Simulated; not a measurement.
# Si4Mo4Pr2C2, PBE: a self-consistent calculation at fixed positions

Program: an electronic-structure code (development build), plane waves with its own PAW datasets. The cell is strained, with displaced atoms. It was generated, and needn't be a real material.

## Input

Lengths are in Å, energies in eV and positions fractional. Keys for the starting density, mixing and convergence are left out.

```yaml
crystal:
  lattice:
    - [8.382989, 0.042949, -0.010626]
    - [0.021475, 4.197055, 0.013549]
    - [-0.00682, 0.017392, 5.447402]
  atoms:
    - { symbol: Si, position: [0.251527, 0.502673, 0.281574] }
    - { symbol: Si, position: [0.747612, 0.489505, 0.274933] }
    - { symbol: Si, position: [0.245442, 0.512135, 0.728272] }
    - { symbol: Si, position: [0.745784, 0.506488, 0.710206] }
    - { symbol: Mo, position: [0.99403, 0.489358, 0.999561] }
    - { symbol: Mo, position: [0.498928, 0.503258, 0.013909] }
    - { symbol: Mo, position: [0.25783, 0.992988, 0.997292] }
    - { symbol: Mo, position: [0.752765, 0.999812, 0.008677] }
    - { symbol: Pr, position: [0.003801, 0.991316, 0.502454] }
    - { symbol: Pr, position: [0.496891, 0.991735, 0.504605] }
    - { symbol: C, position: [0.992393, 0.992899, 0.000733] }
    - { symbol: C, position: [0.505419, 0.00354, 0.005122] }
kpoints:
  mp_grid: { grid: [2, 4, 4], shift: [0.0, 0.5, 0.5] }
magnetization:
  spin_polarized: false
scf:
  occupations: { method: fermi_dirac }
  lower_state_search: "off"
hamiltonian:
  pseudopotentials: { kind: paw }
  xc: pbe
basis:
  ecutwfc: 420
```

## Result

- Free energy: -36743.4073 eV per cell, -3061.9506 eV per atom (its zero depends on the PAW datasets)
- Energy extrapolated to zero smearing: -36743.0066 eV per cell
- Valence electrons: 106
- k-points at the start of the run: 16
- Spin: not polarised

Electrons near each atom are the smooth valence density's integral over a sphere (radii in Å: Si 1.40, Mo 1.40, Pr 1.40, C 1.06). The spheres may overlap, only waves up to 11 Å⁻¹ are summed, and the values aren't ionic charges.

| Atom | Electrons |
|---|---|
| Si 1 | 3.63 |
| Si 2 | 3.74 |
| Si 3 | 3.66 |
| Si 4 | 3.58 |
| Mo 5 | 13.00 |
| Mo 6 | 13.03 |
| Mo 7 | 12.96 |
| Mo 8 | 13.10 |
| Pr 9 | 10.44 |
| Pr 10 | 10.45 |
| C 11 | 3.98 |
| C 12 | 4.01 |

Long-wave Fourier components of the smooth valence density, as its integral over the cell times exp(-iG·r), in electrons:

| h k l | d, Å | Re | Im |
|---|---|---|---|
| 1 0 0 | 8.383 | -0.50 | 0.21 |
| 0 0 1 | 5.447 | 31.2 | -1.13 |
| 1 0 -1 | 4.573 | -1.14 | -0.19 |
| 1 0 1 | 4.562 | 0.56 | 1.79 |
| 0 1 0 | 4.197 | 13.9 | 1.09 |
| 2 0 0 | 4.191 | 13.9 | 2.03 |
| 1 1 0 | 3.768 | 0.43 | -1.00 |
| 1 -1 0 | 3.737 | -0.91 | 0.27 |
| 0 1 1 | 3.335 | -6.84 | -0.04 |
| 2 0 -1 | 3.326 | -6.76 | 2.29 |
| 2 0 1 | 3.318 | -6.45 | 1.89 |
| 0 1 -1 | 3.314 | -6.28 | -1.28 |
| 1 1 1 | 3.106 | 0.61 | -1.11 |
| 1 1 -1 | 3.092 | -0.48 | 0.58 |

This state isn't known to be the ground state.
